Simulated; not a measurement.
# Zr4CdP2, r2SCAN with spin-orbit coupling: a self-consistent calculation at fixed positions

Program: an electronic-structure code (development build), plane waves with its own PAW datasets. The cell is a known structure type with other elements put in, at an estimated volume. It was generated, and needn't be a real material.

## Input

Lengths are in Å, energies in eV and positions fractional. Keys for the starting density, mixing and convergence are left out.

```yaml
crystal:
  lattice:
    - [4.826173, 0.0, 0.0]
    - [-2.413087, 4.179593, 0.0]
    - [0.0, -2.786392, 8.17436]
  atoms:
    - { symbol: Zr, position: [0.2075, 0.415, 0.6225] }
    - { symbol: Zr, position: [0.7925, 0.585, 0.3775] }
    - { symbol: Cd, position: [0.0, 0.0, 0.0] }
    - { symbol: P, position: [0.0933, 0.1866, 0.2799] }
    - { symbol: P, position: [0.9067, 0.8134, 0.7201] }
    - { symbol: Zr, position: [0.4019, 0.8038, 0.2057] }
    - { symbol: Zr, position: [0.5981, 0.1962, 0.7943] }
kpoints:
  mp_grid: { grid: [5, 5, 3], shift: [0.0, 0.5, 0.0] }
magnetization:
  noncollinear: true
  spin_orbit: true
scf:
  occupations: { method: fermi_dirac, width: 0.0535 }
hamiltonian:
  pseudopotentials: { kind: paw_fr }
  xc: r2scan
basis:
  ecutwfc: 500
```

## Result

- Free energy: -26539.2744 eV per cell, -3791.3249 eV per atom (its zero depends on the PAW datasets)
- Energy extrapolated to zero smearing: -26539.2437 eV per cell
- Valence electrons: 78
- k-points at the start of the run: 24
- Spin: spinor wavefunctions, with every site's spin moment under 0.01 μB

Electrons near each atom are the smooth valence density's integral over a sphere (radii in Å: Zr 1.40, Cd 1.40, P 1.39). The spheres may overlap, only waves up to 11 Å⁻¹ are summed, and the values aren't ionic charges.

| Atom | Electrons |
|---|---|
| Zr 1 | 9.97 |
| Zr 2 | 9.97 |
| Cd 3 | 19.09 |
| P 4 | 4.78 |
| P 5 | 4.78 |
| Zr 6 | 9.93 |
| Zr 7 | 9.93 |

Long-wave Fourier components of the smooth valence density, as its integral over the cell times exp(-iG·r), in electrons:

| h k l | d, Å | Re | Im |
|---|---|---|---|
| 0 0 1 | 8.174 | 7.61 | 0.00 |
| 0 1 -1 | 4.120 | 12.0 | 0.00 |
| 1 0 0 | 4.120 | 12.0 | 0.00 |
| 1 -1 0 | 4.120 | 12.0 | 0.00 |
| 0 0 2 | 4.087 | -2.49 | 0.00 |
| 0 1 0 | 3.956 | 9.70 | 0.00 |
| 1 0 -1 | 3.956 | 9.70 | 0.00 |
| 1 -1 1 | 3.956 | 9.70 | 0.00 |
| 0 1 -2 | 3.453 | 7.40 | 0.00 |
| 1 0 1 | 3.453 | 7.41 | 0.00 |
| 1 -1 -1 | 3.453 | 7.41 | 0.00 |
| 0 1 1 | 3.181 | 34.7 | 0.00 |
| 1 0 -2 | 3.181 | 34.7 | 0.00 |
| 1 -1 2 | 3.181 | 34.7 | 0.00 |

A later search on this cell and these settings reached a lower state, so the state above isn't the ground state.
